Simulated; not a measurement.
# CH4, r2SCAN: a self-consistent calculation at fixed positions

Program: an electronic-structure code (development build), plane waves with its own PAW datasets. The system is an isolated atom, molecule or cluster in a periodic box.

## Input

Lengths are in Å, energies in eV and positions fractional. Keys for the starting density, mixing and convergence are left out.

```yaml
crystal:
  lattice:
    - [13.13072, 0.0, 0.0]
    - [0.0, 13.22544, 0.0]
    - [0.0, 0.0, 13.169194]
  atoms:
    - { symbol: C, position: [0.480847484, 0.495023701, 0.484259863] }
    - { symbol: H, position: [0.482885386, 0.481286524, 0.561353136] }
    - { symbol: H, position: [0.560067871, 0.504055199, 0.459996687] }
    - { symbol: H, position: [0.448571056, 0.436781373, 0.438646864] }
    - { symbol: H, position: [0.439932129, 0.563218627, 0.467611349] }
kpoints:
  mp_grid: { grid: [1, 1, 1], shift: [0.0, 0.0, 0.0] }
magnetization:
  spin_polarized: false
scf:
  occupations: { method: fermi_dirac }
  lower_state_search: "off"
hamiltonian:
  pseudopotentials: { kind: paw }
  xc: r2scan
basis:
  ecutwfc: 500
```

## Result

- Free energy: -316.5955 eV per cell, -63.3191 eV per atom (its zero depends on the PAW datasets)
- Energy extrapolated to zero smearing: -316.5955 eV per cell
- Valence electrons: 8
- k-points at the start of the run: 1
- Spin: not polarised

Electrons near each atom are the smooth valence density's integral over a sphere (radii in Å: C 1.06, H 0.66). The spheres may overlap, only waves up to 11 Å⁻¹ are summed, and the values aren't ionic charges.

| Atom | Electrons |
|---|---|
| C 1 | 4.72 |
| H 2 | 0.95 |
| H 3 | 0.87 |
| H 4 | 0.91 |
| H 5 | 0.90 |

Long-wave Fourier components of the smooth valence density, as its integral over the cell times exp(-iG·r), in electrons:

| h k l | d, Å | Re | Im |
|---|---|---|---|
| 0 1 0 | 13.225 | -7.64 | -0.21 |
| 0 0 1 | 13.169 | -7.60 | -0.82 |
| 1 0 0 | 13.131 | -7.58 | -0.88 |
| 0 1 1 | 9.332 | 7.24 | 0.95 |
| 0 1 -1 | 9.332 | 7.29 | -0.58 |
| 1 1 0 | 9.318 | 7.24 | 1.03 |
| 1 -1 0 | 9.318 | 7.28 | 0.60 |
| 1 0 1 | 9.298 | 7.11 | 1.59 |
| 1 0 -1 | 9.298 | 7.30 | 0.08 |
| 1 1 1 | 7.607 | -6.77 | -1.65 |
| 1 1 -1 | 7.607 | -6.99 | -0.26 |
| 1 -1 1 | 7.607 | -6.85 | -1.31 |
| 1 -1 -1 | 7.607 | -6.97 | 0.13 |
| 0 2 0 | 6.613 | 6.68 | 0.39 |

This state isn't known to be the ground state.
